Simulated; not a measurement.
# SF5MgPd, a composed functional: a self-consistent calculation at fixed positions

Program: an electronic-structure code (development build), plane waves with its own PAW datasets. The cell is a crystal's, with a point defect. It was generated, and needn't be a real material.

## Input

Lengths are in Å, energies in eV and positions fractional. Keys for the starting density, mixing and convergence are left out.

```yaml
crystal:
  lattice:
    - [2.637112, 4.520658, -0.033351]
    - [-2.701242, 4.557684, 0.039372]
    - [-0.044239, -3.022978, 4.77477]
  atoms:
    - { symbol: S, position: [0.241702, 0.614607, 0.772095] }
    - { symbol: F, position: [0.916154, 0.23488, 0.770398] }
    - { symbol: F, position: [0.613787, 0.917303, 0.762511] }
    - { symbol: F, position: [0.757586, 0.383592, 0.225597] }
    - { symbol: F, position: [0.08222, 0.747593, 0.214645] }
    - { symbol: F, position: [0.365886, 0.093184, 0.225142] }
    - { symbol: Mg, position: [0.503942, 0.499455, 0.502885] }
    - { symbol: Pd, position: [0.000774, 0.995394, 0.999342] }
kpoints:
  mp_grid: { grid: [4, 4, 4], shift: [0.0, 0.5, 0.0] }
magnetization:
  spin_polarized: false
scf:
  occupations: { method: fermi_dirac }
  lower_state_search: "off"
hamiltonian:
  pseudopotentials: { kind: paw }
  xc: { exchange: r2scan, correlation: pbe }
total_charge: 2
basis:
  ecutwfc: 500
```

## Result

- Free energy: -13870.0468 eV per cell, -1733.7558 eV per atom (its zero depends on the PAW datasets)
- Energy extrapolated to zero smearing: -13869.9513 eV per cell
- Valence electrons: 67
- k-points at the start of the run: 32
- Spin: not polarised

Electrons near each atom are the smooth valence density's integral over a sphere (radii in Å: S 1.32, F 0.96, Mg 1.40, Pd 1.40). The spheres may overlap, only waves up to 11 Å⁻¹ are summed, and the values aren't ionic charges.

| Atom | Electrons |
|---|---|
| S 1 | 5.02 |
| F 2 | 6.61 |
| F 3 | 6.61 |
| F 4 | 6.58 |
| F 5 | 6.62 |
| F 6 | 6.64 |
| Mg 7 | 8.88 |
| Pd 8 | 17.80 |

Long-wave Fourier components of the smooth valence density, as its integral over the cell times exp(-iG·r), in electrons:

| h k l | d, Å | Re | Im |
|---|---|---|---|
| 0 0 1 | 4.775 | 11.5 | -1.98 |
| 0 1 0 | 4.436 | 9.80 | -1.56 |
| 1 0 0 | 4.327 | 8.37 | 2.12 |
| 1 1 -1 | 4.326 | 6.46 | 1.42 |
| 1 0 -1 | 3.895 | 26.9 | 0.18 |
| 0 1 -1 | 3.845 | 21.4 | -2.43 |
| 1 1 0 | 3.836 | 21.2 | -1.90 |
| 0 1 1 | 2.866 | 17.9 | 3.40 |
| 1 1 -2 | 2.810 | 16.9 | 3.00 |
| 1 0 1 | 2.789 | 13.3 | -0.96 |
| 1 -1 0 | 2.668 | 4.97 | -2.92 |
| 1 2 -1 | 2.648 | 3.46 | -2.73 |
| 2 1 -1 | 2.617 | 2.77 | 2.25 |
| 1 0 -2 | 2.453 | 2.84 | -3.10 |

This state isn't known to be the ground state.
